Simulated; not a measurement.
# Sr2BiSbO6, PBE: a self-consistent calculation at fixed positions

Program: an electronic-structure code (development build), plane waves with its own PAW datasets. The cell is a known structure type with other elements put in, then strained and with its atoms displaced. It was generated, and needn't be a real material.

## Input

Lengths are in Å, energies in eV and positions fractional. Keys for the starting density, mixing and convergence are left out.

```yaml
crystal:
  lattice:
    - [-4.144928, 4.201532, 0.151858]
    - [4.117868, 0.124798, 4.041916]
    - [4.104314, 4.160918, 0.138352]
  atoms:
    - { symbol: Sr, position: [0.194782, 0.451174, 0.300909] }
    - { symbol: Sr, position: [0.693893, 0.464168, 0.773999] }
    - { symbol: Bi, position: [0.995603, 0.998404, 0.001532] }
    - { symbol: Sb, position: [0.515109, 0.006459, 0.512821] }
    - { symbol: O, position: [0.720254, 0.035537, 0.221592] }
    - { symbol: O, position: [0.230126, 0.970998, 0.328388] }
    - { symbol: O, position: [0.245953, 0.001437, 0.69875] }
    - { symbol: O, position: [0.747641, 0.029036, 0.682111] }
    - { symbol: O, position: [0.301537, 0.55821, 0.702792] }
    - { symbol: O, position: [0.714806, 0.460548, 0.244106] }
kpoints:
  mp_grid: { grid: [4, 5, 4], shift: [0.0, 0.0, 0.5] }
magnetization:
  spin_polarized: false
scf:
  occupations: { method: fermi_dirac }
  lower_state_search: "off"
hamiltonian:
  pseudopotentials: { kind: paw }
  xc: pbe
basis:
  ecutwfc: 420
```

## Result

- Free energy: -29375.1192 eV per cell, -2937.5119 eV per atom (its zero depends on the PAW datasets)
- Energy extrapolated to zero smearing: -29375.1192 eV per cell
- Valence electrons: 86
- k-points at the start of the run: 40
- Spin: not polarised

Electrons near each atom are the smooth valence density's integral over a sphere (radii in Å: Sr 1.40, Bi 1.40, Sb 1.40, O 0.95). The spheres may overlap, only waves up to 11 Å⁻¹ are summed, and the values aren't ionic charges.

| Atom | Electrons |
|---|---|
| Sr 1 | 8.04 |
| Sr 2 | 8.02 |
| Bi 3 | 12.86 |
| Sb 4 | 15.33 |
| O 5 | 5.77 |
| O 6 | 5.70 |
| O 7 | 5.78 |
| O 8 | 5.96 |
| O 9 | 5.83 |
| O 10 | 5.84 |

Long-wave Fourier components of the smooth valence density, as its integral over the cell times exp(-iG·r), in electrons:

| h k l | d, Å | Re | Im |
|---|---|---|---|
| 1 0 0 | 4.885 | -3.61 | 1.42 |
| 0 1 1 | 4.843 | -6.60 | 0.95 |
| 1 -1 0 | 4.650 | -3.52 | 0.26 |
| 0 0 1 | 4.630 | -8.49 | 0.74 |
| 1 0 1 | 4.173 | 19.1 | 1.43 |
| 1 -1 -1 | 4.125 | 19.1 | -3.80 |
| 0 1 0 | 4.041 | 19.5 | -4.24 |
| 1 1 1 | 3.011 | 16.7 | 3.15 |
| 2 -1 0 | 2.948 | 16.0 | -1.62 |
| 0 1 2 | 2.920 | 18.6 | -4.04 |
| 1 0 -1 | 2.891 | 14.4 | 8.89 |
| 1 -2 -1 | 2.882 | 16.6 | 2.20 |
| 1 -1 1 | 2.806 | 15.8 | -0.19 |
| 2 0 1 | 2.565 | -1.41 | 2.39 |

This state isn't known to be the ground state.
